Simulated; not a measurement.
# PrSb, PBE0: a self-consistent calculation at fixed positions

Program: an electronic-structure code (development build), plane waves with its own PAW datasets. The cell is a known structure type with other elements put in, at an estimated volume. It was generated, and needn't be a real material.

## Input

Lengths are in Å, energies in eV and positions fractional. Keys for the starting density, mixing and convergence are left out.

```yaml
crystal:
  lattice:
    - [0.0, 3.137946, 3.137946]
    - [3.137946, 0.0, 3.137946]
    - [3.137946, 3.137946, 0.0]
  atoms:
    - { symbol: Pr, position: [0.0, 0.0, 0.0] }
    - { symbol: Sb, position: [0.5, 0.5, 0.5] }
kpoints:
  mp_grid: { grid: [3, 3, 3], shift: [0, 0, 0] }
magnetization:
  spin_polarized: false
scf:
  occupations: { method: fermi_dirac }
hamiltonian:
  pseudopotentials: { kind: paw }
  xc: pbe0
basis:
  ecutwfc: 420
```

## Result

The hybrid ran on the mesh above. Its free energy and density were then corrected to a 5×5×5 mesh, by adding the change that a PBE run showed between the two meshes.

- Free energy: -13425.3465 eV per cell, -6712.6732 eV per atom (its zero depends on the PAW datasets)
- Valence electrons: 28
- k-points at the start of the run: 4
- Spin: not polarised

Electrons near each atom are the smooth valence density's integral over a sphere (radii in Å: Pr 1.40, Sb 1.40). The spheres may overlap, only waves up to 11 Å⁻¹ are summed, and the values aren't ionic charges.

| Atom | Electrons |
|---|---|
| Pr 1 | 10.35 |
| Sb 2 | 13.39 |

Long-wave Fourier components of the smooth valence density, as its integral over the cell times exp(-iG·r), in electrons:

| h k l | d, Å | Re | Im |
|---|---|---|---|
| 0 1 0 | 3.623 | -3.36 | 0.00 |
| 1 0 0 | 3.623 | -3.36 | 0.00 |
| 1 1 1 | 3.623 | -3.36 | 0.00 |
| 0 0 1 | 3.623 | -3.36 | 0.00 |
| 0 1 1 | 3.138 | 15.2 | 0.00 |
| 1 0 1 | 3.138 | 15.2 | 0.00 |
| 1 1 0 | 3.138 | 15.2 | 0.00 |
| 1 2 1 | 2.219 | 9.79 | 0.00 |
| 2 1 1 | 2.219 | 9.79 | 0.00 |
| 1 1 2 | 2.219 | 9.79 | 0.00 |
| 1 -1 0 | 2.219 | 9.79 | 0.00 |
| 0 1 -1 | 2.219 | 9.79 | 0.00 |
| 1 0 -1 | 2.219 | 9.79 | 0.00 |
| 1 2 2 | 1.892 | -3.31 | 0.00 |

A later search on this cell and these settings reached a lower state, so the state above isn't the ground state.
